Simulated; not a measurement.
# Ba2BiInO6, PBE0: a self-consistent calculation at fixed positions

Program: an electronic-structure code (development build), plane waves with its own PAW datasets. The cell is a known structure type with other elements put in, then strained and with its atoms displaced. It was generated, and needn't be a real material.

## Input

Lengths are in Å, energies in eV and positions fractional. Keys for the starting density, mixing and convergence are left out.

```yaml
crystal:
  lattice:
    - [-0.034142, 4.431554, 4.351928]
    - [4.433965, 0.063141, 4.254645]
    - [4.403058, 4.303363, 0.094049]
  atoms:
    - { symbol: Ba, position: [0.257115, 0.22955, 0.231262] }
    - { symbol: Ba, position: [0.734723, 0.760654, 0.723442] }
    - { symbol: Bi, position: [0.966432, 0.032147, 0.984959] }
    - { symbol: In, position: [0.471154, 0.498842, 0.502599] }
    - { symbol: O, position: [0.767507, 0.199153, 0.268245] }
    - { symbol: O, position: [0.2543, 0.764816, 0.271745] }
    - { symbol: O, position: [0.211276, 0.826688, 0.724598] }
    - { symbol: O, position: [0.835392, 0.233866, 0.688403] }
    - { symbol: O, position: [0.280882, 0.175957, 0.719538] }
    - { symbol: O, position: [0.760168, 0.761001, 0.214016] }
kpoints:
  mp_grid: { grid: [2, 2, 2], shift: [0, 0, 0] }
magnetization:
  spin_polarized: false
scf:
  occupations: { method: fermi_dirac, width: 0.1346 }
hamiltonian:
  pseudopotentials: { kind: paw }
  xc: pbe0
basis:
  ecutwfc: 420
```

## Result

The hybrid ran on the mesh above. Its free energy and density were then corrected to a 4×4×4 mesh, by adding the change that a PBE run showed between the two meshes.

- Free energy: -33309.2819 eV per cell, -3330.9282 eV per atom (its zero depends on the PAW datasets)
- Valence electrons: 84
- k-points at the start of the run: 8
- Spin: not polarised

Electrons near each atom are the smooth valence density's integral over a sphere (radii in Å: Ba 1.40, Bi 1.40, In 1.40, O 0.95). The spheres may overlap, only waves up to 11 Å⁻¹ are summed, and the values aren't ionic charges.

| Atom | Electrons |
|---|---|
| Ba 1 | 7.33 |
| Ba 2 | 7.32 |
| Bi 3 | 13.40 |
| In 4 | 11.43 |
| O 5 | 5.68 |
| O 6 | 5.68 |
| O 7 | 5.66 |
| O 8 | 5.74 |
| O 9 | 5.69 |
| O 10 | 5.67 |

Long-wave Fourier components of the smooth valence density, as its integral over the cell times exp(-iG·r), in electrons:

| h k l | d, Å | Re | Im |
|---|---|---|---|
| 1 0 0 | 5.113 | 4.10 | -0.19 |
| 1 1 1 | 5.061 | 2.93 | 0.18 |
| 0 1 0 | 4.958 | 10.4 | -1.85 |
| 0 0 1 | 4.913 | -3.53 | 0.77 |
| 0 1 1 | 4.435 | 18.0 | 2.88 |
| 1 0 1 | 4.332 | 18.4 | 6.27 |
| 1 1 0 | 4.253 | 18.6 | -2.54 |
| 1 -1 0 | 3.122 | 14.3 | 3.05 |
| 2 1 1 | 3.105 | 13.6 | 10.0 |
| 1 1 2 | 3.076 | 12.1 | 9.35 |
| 1 0 -1 | 3.070 | 11.8 | 1.11 |
| 1 2 1 | 3.069 | 15.7 | -2.40 |
| 0 1 -1 | 2.970 | 11.5 | -2.40 |
| 1 -1 -1 | 2.681 | -0.79 | -0.29 |

This state isn't known to be the ground state.
